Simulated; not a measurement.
# Rh4Si3, a composed functional: a self-consistent calculation at fixed positions

Program: an electronic-structure code (development build), plane waves with its own PAW datasets. The cell is a crystal's, with a point defect. It was generated, and needn't be a real material.

## Input

Lengths are in Å, energies in eV and positions fractional. Keys for the starting density, mixing and convergence are left out.

```yaml
crystal:
  lattice:
    - [4.706087, -0.059405, -0.021181]
    - [-0.059146, 4.656129, -0.000962]
    - [2.201393, -0.029127, 4.994655]
  atoms:
    - { symbol: Rh, position: [0.26267, 0.864651, 0.085865] }
    - { symbol: Rh, position: [0.284736, 0.37339, 0.396776] }
    - { symbol: Rh, position: [0.781001, 0.156407, 0.910175] }
    - { symbol: Rh, position: [0.72182, 0.65165, 0.581832] }
    - { symbol: Si, position: [0.205233, 0.872104, 0.588734] }
    - { symbol: Si, position: [0.815303, 0.165695, 0.371309] }
    - { symbol: Si, position: [0.705494, 0.638724, 0.096535] }
kpoints:
  mp_grid: { grid: [3, 3, 2], shift: [0, 0, 0] }
magnetization:
  spin_polarized: false
scf:
  occupations: { method: fermi_dirac }
hamiltonian:
  pseudopotentials: { kind: paw }
  xc: { preset: r2scan0, exx: 0.216 }
basis:
  ecutwfc: 500
```

## Result

The hybrid ran on the mesh above. Its free energy and density were then corrected to a 4×4×4 mesh, by adding the change that an r2SCAN run showed between the two meshes.

- Free energy: -27575.5543 eV per cell, -3939.3649 eV per atom (its zero depends on the PAW datasets)
- Valence electrons: 80
- k-points at the start of the run: 10
- Spin: not polarised

Electrons near each atom are the smooth valence density's integral over a sphere (radii in Å: Rh 1.40, Si 1.40). The spheres may overlap, only waves up to 11 Å⁻¹ are summed, and the values aren't ionic charges.

| Atom | Electrons |
|---|---|
| Rh 1 | 16.35 |
| Rh 2 | 16.51 |
| Rh 3 | 16.39 |
| Rh 4 | 16.39 |
| Si 5 | 3.45 |
| Si 6 | 3.44 |
| Si 7 | 3.61 |

Long-wave Fourier components of the smooth valence density, as its integral over the cell times exp(-iG·r), in electrons:

| h k l | d, Å | Re | Im |
|---|---|---|---|
| 0 0 1 | 5.005 | -1.25 | -3.19 |
| 0 1 0 | 4.655 | 0.31 | 1.68 |
| 1 0 0 | 4.314 | -2.93 | 1.73 |
| 1 0 1 | 4.200 | -20.5 | 3.08 |
| 0 1 -1 | 3.409 | 23.5 | -3.18 |
| 0 1 1 | 3.408 | 21.9 | 0.07 |
| 1 -1 0 | 3.201 | 2.62 | 1.88 |
| 1 -1 1 | 3.154 | -29.7 | -0.47 |
| 1 1 0 | 3.128 | 5.60 | -3.63 |
| 1 1 1 | 3.083 | 27.4 | -2.75 |
| 1 0 -1 | 2.767 | 23.4 | -2.24 |
| 1 0 2 | 2.677 | -1.41 | 4.03 |
| 0 0 2 | 2.502 | 15.5 | 0.71 |
| 1 -1 -1 | 2.394 | -21.8 | 0.74 |

This state isn't known to be the ground state.
